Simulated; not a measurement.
# B6P4, a composed functional: a self-consistent calculation at fixed positions

Program: an electronic-structure code (development build), plane waves with its own PAW datasets. The cell is a known structure type with other elements put in, at an estimated volume. It was generated, and needn't be a real material.

## Input

Lengths are in Å, energies in eV and positions fractional. Keys for the starting density, mixing and convergence are left out.

```yaml
crystal:
  lattice:
    - [5.086956, 0.0, 0.0]
    - [0.0, 5.086956, 0.0]
    - [0.0, 0.0, 5.086956]
  atoms:
    - { symbol: B, position: [0.0, 0.5, 0.5] }
    - { symbol: B, position: [0.0, 0.5, 0.0] }
    - { symbol: B, position: [0.5, 0.0, 0.5] }
    - { symbol: B, position: [0.0, 0.0, 0.5] }
    - { symbol: B, position: [0.5, 0.0, 0.0] }
    - { symbol: B, position: [0.5, 0.5, 0.0] }
    - { symbol: P, position: [0.25, 0.25, 0.25] }
    - { symbol: P, position: [0.25, 0.75, 0.75] }
    - { symbol: P, position: [0.75, 0.75, 0.25] }
    - { symbol: P, position: [0.75, 0.25, 0.75] }
kpoints:
  mp_grid: { grid: [4, 4, 4], shift: [0.0, 0.0, 0.0] }
magnetization:
  spin_polarized: false
scf:
  occupations: { method: fermi_dirac }
  lower_state_search: "off"
hamiltonian:
  pseudopotentials: { kind: paw }
  xc: { exchange: r2scan, correlation: pbe }
basis:
  ecutwfc: 500
```

## Result

- Free energy: -3964.9460 eV per cell, -396.4946 eV per atom (its zero depends on the PAW datasets)
- Energy extrapolated to zero smearing: -3964.8768 eV per cell
- Valence electrons: 38
- k-points at the start of the run: 10
- Spin: not polarised

Electrons near each atom are the smooth valence density's integral over a sphere (radii in Å: B 1.15, P 1.39). The spheres may overlap, only waves up to 11 Å⁻¹ are summed, and the values aren't ionic charges.

| Atom | Electrons |
|---|---|
| B 1 | 2.56 |
| B 2 | 2.56 |
| B 3 | 2.56 |
| B 4 | 2.56 |
| B 5 | 2.56 |
| B 6 | 2.56 |
| P 7 | 4.79 |
| P 8 | 4.79 |
| P 9 | 4.79 |
| P 10 | 4.79 |

Long-wave Fourier components of the smooth valence density, as its integral over the cell times exp(-iG·r), in electrons:

| h k l | d, Å | Re | Im |
|---|---|---|---|
| 0 1 1 | 3.597 | -3.20 | 0.00 |
| 0 1 -1 | 3.597 | -3.20 | 0.00 |
| 1 0 1 | 3.597 | -3.20 | 0.00 |
| 1 0 -1 | 3.597 | -3.20 | 0.00 |
| 1 1 0 | 3.597 | -3.20 | 0.00 |
| 1 -1 0 | 3.597 | -3.20 | 0.00 |
| 1 1 1 | 2.937 | 0.00 | 6.59 |
| 1 1 -1 | 2.937 | 0.00 | -6.59 |
| 1 -1 1 | 2.937 | 0.00 | -6.59 |
| 1 -1 -1 | 2.937 | 0.00 | 6.59 |
| 0 0 2 | 2.543 | 1.26 | 0.00 |
| 0 2 0 | 2.543 | 1.26 | 0.00 |
| 2 0 0 | 2.543 | 1.26 | 0.00 |
| 1 1 2 | 2.077 | -1.07 | 0.00 |

This state isn't known to be the ground state.
